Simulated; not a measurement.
# BeP, r2SCAN: a self-consistent calculation at fixed positions

Program: an electronic-structure code (development build), plane waves with its own PAW datasets. The cell is a known structure type with other elements put in, then strained and with its atoms displaced. It was generated, and needn't be a real material.

## Input

Lengths are in Å, energies in eV and positions fractional. Keys for the starting density, mixing and convergence are left out.

```yaml
crystal:
  lattice:
    - [-0.020026, 2.335658, 2.365082]
    - [2.364924, 0.013221, 2.331834]
    - [2.394911, 2.332397, -0.016765]
  atoms:
    - { symbol: Be, position: [0.049995, 0.998061, 0.966767] }
    - { symbol: P, position: [0.502397, 0.507338, 0.512267] }
kpoints:
  mp_grid: { grid: [7, 7, 7], shift: [0.5, 0.5, 0.0] }
magnetization:
  spin_polarized: false
scf:
  occupations: { method: cold, width: 0.0161 }
  lower_state_search: "off"
hamiltonian:
  pseudopotentials: { kind: paw }
  xc: r2scan
basis:
  ecutwfc: 500
```

## Result

- Free energy: -852.0520 eV per cell, -426.0260 eV per atom (its zero depends on the PAW datasets)
- Energy extrapolated to zero smearing: -852.0520 eV per cell
- Valence electrons: 7
- k-points at the start of the run: 172
- Spin: not polarised

Electrons near each atom are the smooth valence density's integral over a sphere (radii in Å: Be 1.31, P 1.39). The spheres may overlap, only waves up to 11 Å⁻¹ are summed, and the values aren't ionic charges.

| Atom | Electrons |
|---|---|
| Be 1 | 1.98 |
| P 2 | 4.52 |

Long-wave Fourier components of the smooth valence density, as its integral over the cell times exp(-iG·r), in electrons:

| h k l | d, Å | Re | Im |
|---|---|---|---|
| 1 0 0 | 2.744 | -1.06 | -0.14 |
| 0 0 1 | 2.739 | -1.03 | 0.23 |
| 1 1 1 | 2.714 | -0.99 | 0.16 |
| 0 1 0 | 2.693 | -0.98 | 0.07 |
| 0 1 1 | 2.389 | 1.03 | -0.03 |
| 1 1 0 | 2.356 | 0.97 | -0.12 |
| 1 0 1 | 2.327 | 0.91 | -0.09 |
| 1 0 -1 | 1.696 | -0.13 | 0.01 |
| 1 1 2 | 1.671 | -0.16 | 0.02 |
| 1 -1 0 | 1.664 | -0.16 | 0.01 |
| 2 1 1 | 1.662 | -0.16 | 0.04 |
| 1 2 1 | 1.660 | -0.15 | 0.02 |
| 0 1 -1 | 1.650 | -0.17 | 0.01 |
| 0 1 2 | 1.445 | 0.15 | -0.06 |

This state isn't known to be the ground state.
